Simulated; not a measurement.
# Si2Ir2Y, r2SCANh: a self-consistent calculation at fixed positions

Program: an electronic-structure code (development build), plane waves with its own PAW datasets. The cell is a known structure type with other elements put in, at an estimated volume. It was generated, and needn't be a real material.

## Input

Lengths are in Å, energies in eV and positions fractional. Keys for the starting density, mixing and convergence are left out.

```yaml
crystal:
  lattice:
    - [0.0, 4.011886, 0.0]
    - [4.011886, 0.0, 0.0]
    - [2.005943, 2.005943, -4.935415]
  atoms:
    - { symbol: Si, position: [0.372, 0.372, 0.256] }
    - { symbol: Si, position: [0.628, 0.628, 0.744] }
    - { symbol: Ir, position: [0.75, 0.25, 0.5] }
    - { symbol: Ir, position: [0.25, 0.75, 0.5] }
    - { symbol: "Y", position: [0.0, 0.0, 0.0] }
kpoints:
  mp_grid: { grid: [3, 3, 2], shift: [0, 0, 0] }
magnetization:
  spin_polarized: false
scf:
  occupations: { method: fermi_dirac }
hamiltonian:
  pseudopotentials: { kind: paw }
  xc: r2scanh
basis:
  ecutwfc: 500
```

## Result

The hybrid ran on the mesh above. Its free energy and density were then corrected to a 5×5×4 mesh, by adding the change that an r2SCAN run showed between the two meshes.

- Free energy: -29037.9666 eV per cell, -5807.5933 eV per atom (its zero depends on the PAW datasets)
- Valence electrons: 53
- k-points at the start of the run: 8
- Spin: not polarised

Electrons near each atom are the smooth valence density's integral over a sphere (radii in Å: Si 1.40, Ir 1.40, Y 1.40). The spheres may overlap, only waves up to 11 Å⁻¹ are summed, and the values aren't ionic charges.

| Atom | Electrons |
|---|---|
| Si 1 | 4.28 |
| Si 2 | 4.28 |
| Ir 3 | 16.51 |
| Ir 4 | 16.51 |
| Y 5 | 8.87 |

Long-wave Fourier components of the smooth valence density, as its integral over the cell times exp(-iG·r), in electrons:

| h k l | d, Å | Re | Im |
|---|---|---|---|
| 0 0 1 | 4.935 | -19.8 | 0.00 |
| 0 1 0 | 3.717 | 4.07 | 0.00 |
| 0 1 1 | 3.717 | 4.06 | 0.00 |
| 1 0 0 | 3.717 | 4.07 | 0.00 |
| 1 0 1 | 3.717 | 4.06 | 0.00 |
| 1 1 1 | 2.837 | -12.3 | 0.00 |
| 1 -1 0 | 2.837 | -12.3 | 0.00 |
| 0 1 2 | 2.544 | 5.10 | 0.00 |
| 0 1 -1 | 2.544 | 5.10 | 0.00 |
| 1 0 2 | 2.544 | 5.10 | 0.00 |
| 1 0 -1 | 2.544 | 5.10 | 0.00 |
| 0 0 2 | 2.468 | 18.6 | 0.00 |
| 1 1 0 | 2.459 | 19.7 | 0.00 |
| 1 1 2 | 2.459 | 19.7 | 0.00 |

This state isn't known to be the ground state.
